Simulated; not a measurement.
# TmSbNi4, PBEsol +U: a self-consistent calculation at fixed positions

Program: an electronic-structure code (development build), plane waves with its own PAW datasets. The cell is a known structure type with other elements put in, then strained and with its atoms displaced. It was generated, and needn't be a real material.

## Input

Lengths are in Å, energies in eV and positions fractional. Keys for the starting density, mixing and convergence are left out.

```yaml
crystal:
  lattice:
    - [-0.002148, 3.439542, 3.44083]
    - [3.424522, 0.005472, 3.43321]
    - [3.425541, 3.432942, 0.004453]
  atoms:
    - { symbol: Tm, position: [0.703455, 0.777434, 0.787352] }
    - { symbol: Sb, position: [0.058511, 0.02831, 0.898102] }
    - { symbol: Ni, position: [0.30502, 0.459469, 0.319861] }
    - { symbol: Ni, position: [0.782684, 0.424187, 0.3852] }
    - { symbol: Ni, position: [0.411856, 0.379451, 0.897227] }
    - { symbol: Ni, position: [0.323929, 0.89805, 0.451785] }
kpoints:
  mp_grid: { grid: [5, 5, 5], shift: [0.0, 0.5, 0.5] }
magnetization:
  spin_polarized: false
scf:
  occupations: { method: fermi_dirac }
hamiltonian:
  pseudopotentials: { kind: paw }
  xc: pbesol
  hubbard:
    projectors: all-electron-ortho-atomic
    sites:
      - { species: Ni, l: d, u: 4.43, j: 0.74 }
      - { species: Tm, l: f, u: 7.28, j: 0.7 }
basis:
  ecutwfc: 420
```

## Result

- Free energy: -42412.8337 eV per cell, -7068.8056 eV per atom (its zero depends on the PAW datasets)
- Energy extrapolated to zero smearing: -42412.7271 eV per cell
- Valence electrons: 110
- k-points at the start of the run: 63
- Spin: not polarised

Electrons near each atom are the smooth valence density's integral over a sphere (radii in Å: Tm 1.40, Sb 1.40, Ni 1.38). The spheres may overlap, only waves up to 11 Å⁻¹ are summed, and the values aren't ionic charges.

| Atom | Electrons |
|---|---|
| Tm 1 | 21.36 |
| Sb 2 | 13.63 |
| Ni 3 | 18.30 |
| Ni 4 | 18.04 |
| Ni 5 | 18.35 |
| Ni 6 | 18.38 |

Eigenvalues of the Hubbard occupation matrices (for one spin):

- Tm 1 4f: 0.32 0.99 1.00 1.00 1.00 1.00 1.00
- Ni 3 3d: 0.86 0.88 0.90 0.93 0.94
- Ni 4 3d: 0.87 0.88 0.92 0.92 0.94
- Ni 5 3d: 0.86 0.89 0.89 0.93 0.93
- Ni 6 3d: 0.87 0.88 0.90 0.93 0.94

Long-wave Fourier components of the smooth valence density, as its integral over the cell times exp(-iG·r), in electrons:

| h k l | d, Å | Re | Im |
|---|---|---|---|
| 1 0 0 | 3.969 | -17.1 | -7.64 |
| 1 1 1 | 3.965 | -3.75 | 11.3 |
| 0 0 1 | 3.958 | -7.51 | 4.80 |
| 0 1 0 | 3.957 | -13.5 | 3.75 |
| 1 1 0 | 3.435 | 3.08 | -6.98 |
| 1 0 1 | 3.433 | -13.5 | 0.09 |
| 0 1 1 | 3.426 | -9.82 | 12.9 |
| 2 1 1 | 2.433 | 24.5 | -23.0 |
| 1 0 -1 | 2.427 | 14.4 | 4.48 |
| 1 -1 0 | 2.426 | 19.6 | -2.61 |
| 1 1 2 | 2.425 | 18.3 | -7.42 |
| 1 2 1 | 2.425 | 20.9 | -2.11 |
| 0 1 -1 | 2.424 | 14.7 | -22.1 |
| 2 1 0 | 2.073 | 21.8 | -26.9 |

This state isn't known to be the ground state.
